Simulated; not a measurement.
# K2As2Sn2, r2SCAN: a self-consistent calculation at fixed positions

Program: an electronic-structure code (development build), plane waves with its own PAW datasets. The cell is strained, with displaced atoms. It was generated, and needn't be a real material.

## Input

Lengths are in Å, energies in eV and positions fractional. Keys for the starting density, mixing and convergence are left out.

```yaml
crystal:
  lattice:
    - [4.122023, -0.080025, -0.05517]
    - [-2.130316, 3.65908, 0.054787]
    - [-0.172709, 0.09833, 13.487767]
  atoms:
    - { symbol: K, position: [0.386208, 0.593792, 0.99292] }
    - { symbol: K, position: [0.643418, 0.326215, 0.494782] }
    - { symbol: As, position: [0.319081, 0.653634, 0.689324] }
    - { symbol: As, position: [0.672882, 0.284519, 0.17093] }
    - { symbol: Sn, position: [0.997314, 0.991128, 0.294912] }
    - { symbol: Sn, position: [0.9623, 0.934013, 0.791284] }
kpoints:
  mp_grid: { grid: [5, 5, 2], shift: [0.0, 0.5, 0.5] }
magnetization:
  spin_polarized: false
scf:
  occupations: { method: fermi_dirac }
  lower_state_search: "off"
hamiltonian:
  pseudopotentials: { kind: paw }
  xc: r2scan
basis:
  ecutwfc: 500
```

## Result

- Free energy: -24893.6065 eV per cell, -4148.9344 eV per atom (its zero depends on the PAW datasets)
- Energy extrapolated to zero smearing: -24893.6050 eV per cell
- Valence electrons: 76
- k-points at the start of the run: 25
- Spin: not polarised

Electrons near each atom are the smooth valence density's integral over a sphere (radii in Å: K 1.40, As 1.40, Sn 1.40). The spheres may overlap, only waves up to 11 Å⁻¹ are summed, and the values aren't ionic charges.

| Atom | Electrons |
|---|---|
| K 1 | 7.84 |
| K 2 | 7.83 |
| As 3 | 14.02 |
| As 4 | 13.89 |
| Sn 5 | 12.09 |
| Sn 6 | 12.20 |

Long-wave Fourier components of the smooth valence density, as the integral over the cell of the density times exp(-iG·r), in electrons:

| h k l | d, Å | Re | Im |
|---|---|---|---|
| 0 0 1 | 13.483 | 1.25 | 0.90 |
| 0 0 2 | 6.742 | -23.3 | -7.20 |
| 0 0 3 | 4.494 | -0.62 | -4.36 |
| 1 -1 0 | 3.640 | 3.56 | 0.71 |
| 0 1 0 | 3.617 | 1.68 | 0.70 |
| 1 -1 -1 | 3.541 | 16.2 | 1.11 |
| 1 0 0 | 3.522 | 0.55 | 2.74 |
| 0 1 1 | 3.506 | -22.7 | -4.05 |
| 1 -1 1 | 3.488 | -12.7 | 5.70 |
| 0 1 -1 | 3.481 | 20.0 | 5.04 |
| 1 0 -1 | 3.420 | -17.9 | 0.78 |
| 1 0 1 | 3.395 | 14.4 | 0.70 |
| 0 0 4 | 3.371 | 15.0 | 6.67 |
| 1 -1 -2 | 3.243 | -8.60 | -20.5 |

This state isn't known to be the ground state.
